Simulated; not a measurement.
# Pd2F4, r2SCAN: a self-consistent calculation at fixed positions

Program: an electronic-structure code (development build), plane waves with its own PAW datasets. The cell is a slab in vacuum. It was generated, and needn't be a real material.

## Input

Lengths are in Å, energies in eV and positions fractional. Keys for the starting density, mixing and convergence are left out.

```yaml
crystal:
  lattice:
    - [4.728302, 0.0, 0.0]
    - [0.086564, 5.815539, 0.0]
    - [0.0, 0.0, 14.134784]
  atoms:
    - { symbol: Pd, position: [0.032747, 0.155026, 0.099846] }
    - { symbol: Pd, position: [0.505598, 0.651654, 0.085775] }
    - { symbol: F, position: [0.263862, 0.948257, 0.160901] }
    - { symbol: F, position: [0.803831, 0.855331, 0.040175] }
    - { symbol: F, position: [0.666581, 0.338039, 0.042037] }
    - { symbol: F, position: [0.191164, 0.455773, 0.157438] }
kpoints:
  mp_grid: { grid: [4, 3, 1], shift: [0.0, 0.0, 0.0] }
magnetization:
  spin_polarized: false
scf:
  occupations: { method: cold, width: 0.1 }
  lower_state_search: "off"
hamiltonian:
  pseudopotentials: { kind: paw }
  xc: r2scan
basis:
  ecutwfc: 500
```

## Result

- Free energy: -17205.3017 eV per cell, -2867.5503 eV per atom (its zero depends on the PAW datasets)
- Energy extrapolated to zero smearing: -17205.3017 eV per cell
- Valence electrons: 64
- k-points at the start of the run: 7
- Spin: not polarised

Electrons near each atom are the smooth valence density's integral over a sphere (radii in Å: Pd 1.40, F 0.96). The spheres may overlap, only waves up to 11 Å⁻¹ are summed, and the values aren't ionic charges.

| Atom | Electrons |
|---|---|
| Pd 1 | 17.22 |
| Pd 2 | 17.00 |
| F 3 | 6.72 |
| F 4 | 6.68 |
| F 5 | 6.65 |
| F 6 | 6.64 |

Long-wave Fourier components of the smooth valence density, as the integral over the cell of the density times exp(-iG·r), in electrons:

| h k l | d, Å | Re | Im |
|---|---|---|---|
| 0 0 1 | 14.135 | 50.1 | -34.5 |
| 0 0 2 | 7.067 | 18.9 | -48.7 |
| 0 1 0 | 5.816 | 0.19 | -0.31 |
| 0 1 1 | 5.378 | -1.17 | -0.36 |
| 0 1 -1 | 5.378 | 0.67 | 0.76 |
| 1 0 0 | 4.728 | 0.36 | -3.20 |
| 0 0 3 | 4.712 | -8.62 | -39.2 |
| 0 1 2 | 4.491 | -2.14 | 1.06 |
| 0 1 -2 | 4.491 | -0.03 | 1.70 |
| 1 0 1 | 4.484 | -9.82 | 0.54 |
| 1 0 -1 | 4.484 | 7.77 | 4.60 |
| 1 0 2 | 3.930 | -11.2 | 12.2 |
| 1 0 -2 | 3.930 | 3.59 | 15.5 |
| 1 1 0 | 3.696 | 12.8 | -19.2 |

This state isn't known to be the ground state.
